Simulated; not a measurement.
# F7Cs2As2, r2SCAN: a self-consistent calculation at fixed positions

Program: an electronic-structure code (development build), plane waves with its own PAW datasets. The cell is a crystal's, with a point defect. It was generated, and needn't be a real material.

## Input

Lengths are in Å, energies in eV and positions fractional. Keys for the starting density, mixing and convergence are left out.

```yaml
crystal:
  lattice:
    - [6.519531, 0.011331, 0.042891]
    - [0.008369, 4.781258, 0.03956]
    - [-3.081978, 0.05852, 7.626551]
  atoms:
    - { symbol: F, position: [0.545433, 0.90933, 0.719447] }
    - { symbol: F, position: [0.440826, 0.459421, 0.307726] }
    - { symbol: Cs, position: [0.058607, 0.800343, 0.750411] }
    - { symbol: Cs, position: [0.893559, 0.281587, 0.196967] }
    - { symbol: F, position: [0.490701, 0.388311, 0.872129] }
    - { symbol: F, position: [0.47257, 0.875003, 0.121988] }
    - { symbol: As, position: [0.548253, 0.300926, 0.707347] }
    - { symbol: As, position: [0.446843, 0.781632, 0.311737] }
    - { symbol: F, position: [0.837619, 0.309566, 0.845322] }
    - { symbol: F, position: [0.21893, 0.275424, 0.580814] }
    - { symbol: F, position: [0.776997, 0.778042, 0.424343] }
kpoints:
  mp_grid: { grid: [3, 4, 3], shift: [0.0, 0.0, 0.0] }
magnetization:
  spin_polarized: false
scf:
  occupations: { method: gaussian, width: 0.2325 }
  lower_state_search: "off"
hamiltonian:
  pseudopotentials: { kind: paw }
  xc: r2scan
basis:
  ecutwfc: 500
```

## Result

- Free energy: -26772.4146 eV per cell, -2433.8559 eV per atom (its zero depends on the PAW datasets)
- Energy extrapolated to zero smearing: -26772.3555 eV per cell
- Valence electrons: 97
- k-points at the start of the run: 19
- Spin: not polarised

Electrons near each atom are the smooth valence density's integral over a sphere (radii in Å: F 0.96, Cs 1.40, As 1.40). The spheres may overlap, only waves up to 11 Å⁻¹ are summed, and the values aren't ionic charges.

| Atom | Electrons |
|---|---|
| F 1 | 6.72 |
| F 2 | 6.97 |
| Cs 3 | 6.70 |
| Cs 4 | 6.69 |
| F 5 | 6.91 |
| F 6 | 6.83 |
| As 7 | 15.70 |
| As 8 | 16.19 |
| F 9 | 6.80 |
| F 10 | 6.72 |
| F 11 | 6.72 |

Long-wave Fourier components of the smooth valence density, as its integral over the cell times exp(-iG·r), in electrons:

| h k l | d, Å | Re | Im |
|---|---|---|---|
| 0 0 1 | 7.646 | -8.90 | 7.22 |
| 1 0 0 | 6.061 | -33.3 | 4.84 |
| 1 0 -1 | 5.932 | 8.35 | 1.45 |
| 0 1 0 | 4.781 | -4.00 | -3.34 |
| 0 1 1 | 4.084 | 23.1 | -7.87 |
| 1 0 1 | 4.074 | -2.48 | 6.28 |
| 0 1 -1 | 4.024 | -24.3 | -3.82 |
| 1 0 -2 | 3.958 | 26.7 | 0.67 |
| 0 0 2 | 3.823 | -30.9 | 6.52 |
| 1 1 0 | 3.771 | 4.53 | -4.60 |
| 1 -1 0 | 3.736 | -1.45 | 5.15 |
| 1 -1 -1 | 3.729 | -39.8 | -3.16 |
| 1 1 -1 | 3.716 | 32.8 | -9.07 |
| 2 0 -1 | 3.258 | -14.2 | 2.90 |

This state isn't known to be the ground state.
